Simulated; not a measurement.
# Si2NdRu, PBE: a self-consistent calculation at fixed positions

Program: an electronic-structure code (development build), plane waves with its own PAW datasets. The cell is a crystal's, with a point defect. It was generated, and needn't be a real material.

## Input

Lengths are in Å, energies in eV and positions fractional. Keys for the starting density, mixing and convergence are left out.

```yaml
crystal:
  lattice:
    - [-0.003916, 4.185028, -0.00823]
    - [4.171914, -0.003916, -0.008932]
    - [2.094397, 2.100137, -4.855923]
  atoms:
    - { symbol: Si, position: [0.37394, 0.370634, 0.255375] }
    - { symbol: Si, position: [0.63676, 0.628696, 0.743252] }
    - { symbol: Nd, position: [0.010324, 0.010842, 0.990804] }
    - { symbol: Ru, position: [0.248913, 0.757214, 0.493678] }
kpoints:
  mp_grid: { grid: [5, 5, 4], shift: [0.5, 0.5, 0.5] }
magnetization:
  spin_polarized: false
scf:
  occupations: { method: fermi_dirac }
  lower_state_search: "off"
hamiltonian:
  pseudopotentials: { kind: paw }
  xc: pbe
basis:
  ecutwfc: 420
```

## Result

- Free energy: -14481.3933 eV per cell, -3620.3483 eV per atom (its zero depends on the PAW datasets)
- Energy extrapolated to zero smearing: -14481.0871 eV per cell
- Valence electrons: 38
- k-points at the start of the run: 50
- Spin: not polarised

Electrons near each atom are the smooth valence density's integral over a sphere (radii in Å: Si 1.40, Nd 1.40, Ru 1.40). The spheres may overlap, only waves up to 11 Å⁻¹ are summed, and the values aren't ionic charges.

| Atom | Electrons |
|---|---|
| Si 1 | 3.47 |
| Si 2 | 3.44 |
| Nd 3 | 11.49 |
| Ru 4 | 15.35 |

Long-wave Fourier components of the smooth valence density, as the integral over the cell of the density times exp(-iG·r), in electrons:

| h k l | d, Å | Re | Im |
|---|---|---|---|
| 0 0 1 | 4.847 | -3.23 | 0.07 |
| 1 0 1 | 3.848 | 5.30 | 11.7 |
| 0 1 1 | 3.838 | 5.82 | -11.8 |
| 1 0 0 | 3.837 | 6.03 | -12.1 |
| 0 1 0 | 3.826 | 6.43 | 11.0 |
| 1 -1 0 | 2.957 | -1.17 | -0.57 |
| 1 1 1 | 2.952 | -1.22 | -0.55 |
| 1 0 2 | 2.563 | 6.74 | -7.78 |
| 0 1 2 | 2.560 | 5.77 | 8.28 |
| 1 0 -1 | 2.553 | 6.25 | 7.33 |
| 0 1 -1 | 2.550 | 5.28 | -8.60 |
| 1 1 2 | 2.528 | 13.1 | 0.24 |
| 1 -1 -1 | 2.525 | 13.1 | -0.16 |
| 1 -1 1 | 2.524 | 13.1 | 1.06 |

This state isn't known to be the ground state. Spin polarisation was switched off, and a magnetic state may lie much lower.
